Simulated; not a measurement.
# Re2Pb2Cl2O8, a composed functional: a self-consistent calculation at fixed positions

Program: an electronic-structure code (development build), plane waves with its own PAW datasets. The cell is disordered. It was generated, and needn't be a real material.

## Input

Lengths are in Å, energies in eV and positions fractional. Keys for the starting density, mixing and convergence are left out.

```yaml
crystal:
  lattice:
    - [7.102167, 1.089848, -0.449323]
    - [0.060856, 6.040376, 0.749167]
    - [-0.338441, -0.225986, 6.402183]
  atoms:
    - { symbol: Re, position: [0.07898, 0.110874, 0.137723] }
    - { symbol: Re, position: [0.549174, 0.410266, 0.958836] }
    - { symbol: Pb, position: [0.585109, 0.078678, 0.430001] }
    - { symbol: Pb, position: [0.932401, 0.513189, 0.713993] }
    - { symbol: Cl, position: [0.004726, 0.02432, 0.615133] }
    - { symbol: Cl, position: [0.749325, 0.872782, 0.967073] }
    - { symbol: O, position: [0.408655, 0.898284, 0.989975] }
    - { symbol: O, position: [0.620432, 0.531406, 0.374144] }
    - { symbol: O, position: [0.312262, 0.773945, 0.693243] }
    - { symbol: O, position: [0.287537, 0.320568, 0.623107] }
    - { symbol: O, position: [0.934736, 0.734079, 0.313711] }
    - { symbol: O, position: [0.29789, 0.435704, 0.267093] }
    - { symbol: O, position: [0.195745, 0.677971, 0.989863] }
    - { symbol: O, position: [0.351348, 0.758222, 0.362076] }
kpoints:
  mp_grid: { grid: [3, 3, 3], shift: [0.0, 0.0, 0.5] }
magnetization:
  spin_polarized: false
scf:
  occupations: { method: methfessel_paxton, width: 0.0248 }
  lower_state_search: "off"
hamiltonian:
  pseudopotentials: { kind: paw }
  xc:
    exchange: { pbe: { weight: 1.0, kappa: 1.225, mu: 0.1877 } }
    correlation: pbe
basis:
  ecutwfc: 420
```

## Result

- Free energy: -52007.5398 eV per cell, -3714.8243 eV per atom (its zero depends on the PAW datasets)
- Energy extrapolated to zero smearing: -52007.5399 eV per cell
- Valence electrons: 120
- k-points at the start of the run: 14
- Spin: not polarised

Electrons near each atom are the smooth valence density's integral over a sphere (radii in Å: Re 1.40, Pb 1.40, Cl 1.28, O 0.95). The spheres may overlap, only waves up to 11 Å⁻¹ are summed, and the values aren't ionic charges.

| Atom | Electrons |
|---|---|
| Re 1 | 12.68 |
| Re 2 | 12.69 |
| Pb 3 | 11.67 |
| Pb 4 | 11.69 |
| Cl 5 | 6.04 |
| Cl 6 | 5.99 |
| O 7 | 5.16 |
| O 8 | 5.23 |
| O 9 | 5.13 |
| O 10 | 5.22 |
| O 11 | 5.21 |
| O 12 | 5.15 |
| O 13 | 5.17 |
| O 14 | 5.14 |

Long-wave Fourier components of the smooth valence density, as its integral over the cell times exp(-iG·r), in electrons:

| h k l | d, Å | Re | Im |
|---|---|---|---|
| 1 0 0 | 7.050 | -4.54 | -8.25 |
| 0 0 1 | 6.332 | 3.41 | -4.00 |
| 0 1 0 | 5.981 | -2.92 | 2.94 |
| 1 0 -1 | 5.063 | 2.89 | -8.78 |
| 1 1 0 | 4.984 | 7.72 | 2.14 |
| 0 1 1 | 4.602 | -3.63 | -8.93 |
| 1 0 1 | 4.423 | -2.57 | 2.16 |
| 1 -1 0 | 4.230 | 2.34 | -4.16 |
| 0 1 -1 | 4.132 | -0.76 | 11.0 |
| 1 1 -1 | 3.927 | 8.56 | -0.88 |
| 1 1 1 | 3.905 | 13.4 | -11.5 |
| 1 -1 -1 | 3.804 | 4.83 | 10.5 |
| 2 0 0 | 3.525 | 11.3 | -1.71 |
| 1 -1 1 | 3.287 | 11.6 | -12.4 |

This state isn't known to be the ground state.
